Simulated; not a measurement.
# Ta4N2, a composed functional: a self-consistent calculation at fixed positions

Program: an electronic-structure code (development build), plane waves with its own PAW datasets. The cell is a known structure type with other elements put in, at an estimated volume. It was generated, and needn't be a real material.

## Input

Lengths are in Å, energies in eV and positions fractional. Keys for the starting density, mixing and convergence are left out.

```yaml
crystal:
  lattice:
    - [0.0, 4.284353, 0.0]
    - [4.284353, 0.0, 0.0]
    - [2.142176, 2.142176, -4.080336]
  atoms:
    - { symbol: Ta, position: [0.258, 0.258, 0.484] }
    - { symbol: Ta, position: [0.008, 0.508, 0.984] }
    - { symbol: Ta, position: [0.492, 0.992, 0.016] }
    - { symbol: Ta, position: [0.742, 0.742, 0.516] }
    - { symbol: "N", position: [0.0, 0.0, 0.0] }
    - { symbol: "N", position: [0.75, 0.25, 0.5] }
kpoints:
  mp_grid: { grid: [3, 3, 3], shift: [0, 0, 0] }
magnetization:
  spin_polarized: false
scf:
  occupations: { method: fermi_dirac, width: 0.0141 }
hamiltonian:
  pseudopotentials: { kind: paw }
  xc:
    exchange: hjs_pbesol
    correlation: pbesol
    exx: { coeff: 0.279, omega: 0.202 }
basis:
  ecutwfc: 420
```

## Result

The hybrid ran on the mesh above. Its free energy and density were then corrected to a 5×5×5 mesh, by adding the change that a PBEsol run showed between the two meshes.

- Free energy: -40139.8042 eV per cell, -6689.9674 eV per atom (its zero depends on the PAW datasets)
- Valence electrons: 62
- k-points at the start of the run: 6
- Spin: not polarised

Electrons near each atom are the smooth valence density's integral over a sphere (radii in Å: Ta 1.40, N 1.02). The spheres may overlap, only waves up to 11 Å⁻¹ are summed, and the values aren't ionic charges.

| Atom | Electrons |
|---|---|
| Ta 1 | 11.66 |
| Ta 2 | 11.66 |
| Ta 3 | 11.66 |
| Ta 4 | 11.66 |
| N 5 | 5.28 |
| N 6 | 5.28 |

Long-wave Fourier components of the smooth valence density, as its integral over the cell times exp(-iG·r), in electrons:

| h k l | d, Å | Re | Im |
|---|---|---|---|
| 0 1 0 | 3.793 | 2.93 | -2.93 |
| 0 1 1 | 3.793 | 2.93 | 2.93 |
| 1 0 0 | 3.793 | 2.93 | 2.93 |
| 1 0 1 | 3.793 | 2.93 | -2.93 |
| 1 1 0 | 2.432 | -13.8 | 0.00 |
| 1 1 2 | 2.432 | -13.8 | 0.00 |
| 1 -1 1 | 2.432 | -13.8 | 0.00 |
| 1 -1 -1 | 2.432 | -13.8 | 0.00 |
| 0 1 -1 | 2.296 | 3.82 | 3.82 |
| 1 0 -1 | 2.296 | 3.82 | -3.82 |
| 0 1 2 | 2.296 | 3.82 | -3.82 |
| 1 0 2 | 2.296 | 3.82 | 3.82 |
| 0 2 1 | 2.142 | 20.3 | 0.00 |
| 2 0 1 | 2.142 | 20.3 | 0.00 |

This state isn't known to be the ground state.
